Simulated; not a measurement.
# Tb2Mn2Si2, PBE: a self-consistent calculation at fixed positions

Program: an electronic-structure code (development build), plane waves with its own PAW datasets. The cell is strained, with displaced atoms. It was generated, and needn't be a real material.

## Input

Lengths are in Å, energies in eV and positions fractional. Keys for the starting density, mixing and convergence are left out.

```yaml
crystal:
  lattice:
    - [4.116897, -0.025076, 0.066329]
    - [-0.025076, 4.026043, -0.011407]
    - [0.118057, -0.020303, 7.051444]
  atoms:
    - { symbol: Tb, position: [0.99361, 0.498644, 0.669798], spin: -6.0 }
    - { symbol: Tb, position: [0.497269, 0.999116, 0.33458], spin: -6.0 }
    - { symbol: Mn, position: [0.004997, 0.999994, 0.990614], spin: 4.5 }
    - { symbol: Mn, position: [0.485386, 0.481099, 0.995001], spin: 4.5 }
    - { symbol: Si, position: [0.995356, 0.50003, 0.216495], spin: 0.0 }
    - { symbol: Si, position: [0.498237, 0.996512, 0.791271], spin: 0.0 }
kpoints:
  mp_grid: { grid: [5, 5, 3], shift: [0.0, 0.0, 0.0] }
magnetization:
  spin_polarized: true
scf:
  occupations: { method: gaussian, width: 0.0607 }
hamiltonian:
  pseudopotentials: { kind: paw }
  xc: pbe
basis:
  ecutwfc: 420
```

## Result

- Free energy: -28959.6587 eV per cell, -4826.6098 eV per atom (its zero depends on the PAW datasets)
- Energy extrapolated to zero smearing: -28959.6522 eV per cell
- Valence electrons: 76
- k-points at the start of the run: 38
- Spin: collinear
- Total spin moment of the cell: about -8.0 μB

Electrons near each atom are the smooth valence density's integral over a sphere (radii in Å: Tb 1.40, Mn 1.40, Si 1.40). The spheres may overlap, only waves up to 11 Å⁻¹ are summed, and the values aren't ionic charges. The spin moments are the program's own, from other spheres that don't overlap.

| Atom | Electrons | Spin moment, μB |
|---|---|---|
| Tb 1 | 16.78 | -5.97 |
| Tb 2 | 16.75 | -5.95 |
| Mn 3 | 14.53 | 2.13 |
| Mn 4 | 14.53 | 2.12 |
| Si 5 | 3.43 | -0.07 |
| Si 6 | 3.55 | -0.06 |

Long-wave Fourier components of the smooth valence density, as its integral over the cell times exp(-iG·r), in electrons:

| h k l | d, Å | Re | Im |
|---|---|---|---|
| 0 0 1 | 7.048 | 12.6 | 1.46 |
| 1 0 0 | 4.115 | 0.04 | -1.13 |
| 0 1 0 | 4.026 | 0.08 | -1.44 |
| 1 0 1 | 3.606 | -0.27 | 18.2 |
| 0 0 2 | 3.524 | 6.47 | 2.58 |
| 1 0 -1 | 3.504 | 0.78 | -21.1 |
| 0 1 -1 | 3.504 | -0.33 | 17.6 |
| 0 1 1 | 3.488 | 0.01 | -20.2 |
| 1 -1 0 | 2.895 | -4.01 | -1.10 |
| 1 1 0 | 2.860 | -4.08 | 0.95 |
| 1 0 2 | 2.721 | 0.09 | -19.7 |
| 1 -1 1 | 2.704 | 29.6 | 0.39 |
| 1 1 1 | 2.668 | 29.1 | 2.80 |
| 0 1 -2 | 2.659 | 0.59 | -20.1 |

A later search on this cell and these settings reached a state 11 meV per atom lower, so the state above isn't the ground state. An open f shell has many self-consistent states, and a run often ends in a higher one.
